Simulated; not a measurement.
# I2Li2O4H8, PBE: a self-consistent calculation at fixed positions

Program: an electronic-structure code (development build), plane waves with its own PAW datasets. The cell is strained, with displaced atoms. It was generated, and needn't be a real material.

## Input

Lengths are in Å, energies in eV and positions fractional. Keys for the starting density, mixing and convergence are left out.

```yaml
crystal:
  lattice:
    - [5.350993, -0.02206, -0.000259]
    - [2.595253, 6.156555, -0.002894]
    - [1.089965, 3.017477, 6.003099]
  atoms:
    - { symbol: I, position: [0.249656, 0.132519, 0.221546] }
    - { symbol: I, position: [0.759544, 0.862621, 0.776826] }
    - { symbol: Li, position: [0.290524, 0.40866, 0.478705] }
    - { symbol: Li, position: [0.704037, 0.60005, 0.517723] }
    - { symbol: O, position: [0.978867, 0.705532, 0.307609] }
    - { symbol: O, position: [0.015698, 0.289919, 0.694593] }
    - { symbol: O, position: [0.599809, 0.492024, 0.306997] }
    - { symbol: O, position: [0.383576, 0.521202, 0.692513] }
    - { symbol: H, position: [0.978424, 0.711818, 0.168525] }
    - { symbol: H, position: [0.014138, 0.28959, 0.83199] }
    - { symbol: H, position: [0.071941, 0.815064, 0.285814] }
    - { symbol: H, position: [0.929433, 0.187281, 0.708279] }
    - { symbol: H, position: [0.56163, 0.633023, 0.168964] }
    - { symbol: H, position: [0.435729, 0.373436, 0.824935] }
    - { symbol: H, position: [0.737197, 0.357902, 0.265032] }
    - { symbol: H, position: [0.277815, 0.634271, 0.736369] }
kpoints:
  mp_grid: { grid: [4, 3, 3], shift: [0.5, 0.0, 0.0] }
magnetization:
  spin_polarized: false
scf:
  occupations: { method: fermi_dirac }
  lower_state_search: "off"
hamiltonian:
  pseudopotentials: { kind: paw }
  xc: pbe
basis:
  ecutwfc: 420
```

## Result

- Free energy: -17838.8518 eV per cell, -1114.9282 eV per atom (its zero depends on the PAW datasets)
- Energy extrapolated to zero smearing: -17838.8518 eV per cell
- Valence electrons: 72
- k-points at the start of the run: 18
- Spin: not polarised

Electrons near each atom are the smooth valence density's integral over a sphere (radii in Å: I 1.40, Li 1.40, O 0.95, H 0.66). The spheres may overlap, only waves up to 11 Å⁻¹ are summed, and the values aren't ionic charges.

| Atom | Electrons |
|---|---|
| I 1 | 15.14 |
| I 2 | 15.15 |
| Li 3 | 3.29 |
| Li 4 | 3.25 |
| O 5 | 6.06 |
| O 6 | 6.10 |
| O 7 | 5.99 |
| O 8 | 6.11 |
| H 9 | 1.16 |
| H 10 | 1.14 |
| H 11 | 1.02 |
| H 12 | 1.16 |
| H 13 | 1.11 |
| H 14 | 1.11 |
| H 15 | 0.86 |
| H 16 | 1.24 |

Long-wave Fourier components of the smooth valence density, as its integral over the cell times exp(-iG·r), in electrons:

| h k l | d, Å | Re | Im |
|---|---|---|---|
| 0 0 1 | 6.005 | -6.78 | 0.01 |
| 0 1 0 | 5.510 | -0.74 | 0.83 |
| 0 1 1 | 5.462 | 1.50 | -0.47 |
| 1 0 0 | 4.938 | 3.24 | -0.28 |
| 1 1 0 | 4.574 | -14.0 | 0.20 |
| 1 1 1 | 4.461 | -17.4 | 0.37 |
| 1 0 -1 | 3.867 | 16.5 | -1.01 |
| 1 0 1 | 3.763 | -15.6 | 0.96 |
| 0 1 -1 | 3.374 | 16.6 | -0.19 |
| 0 1 2 | 3.341 | -16.3 | -0.77 |
| 1 2 1 | 3.232 | 0.30 | -0.30 |
| 1 -1 -1 | 3.181 | 28.7 | -0.53 |
| 1 -1 0 | 3.160 | 24.7 | 0.14 |
| 1 1 -1 | 3.150 | 7.07 | -0.52 |

This state isn't known to be the ground state.
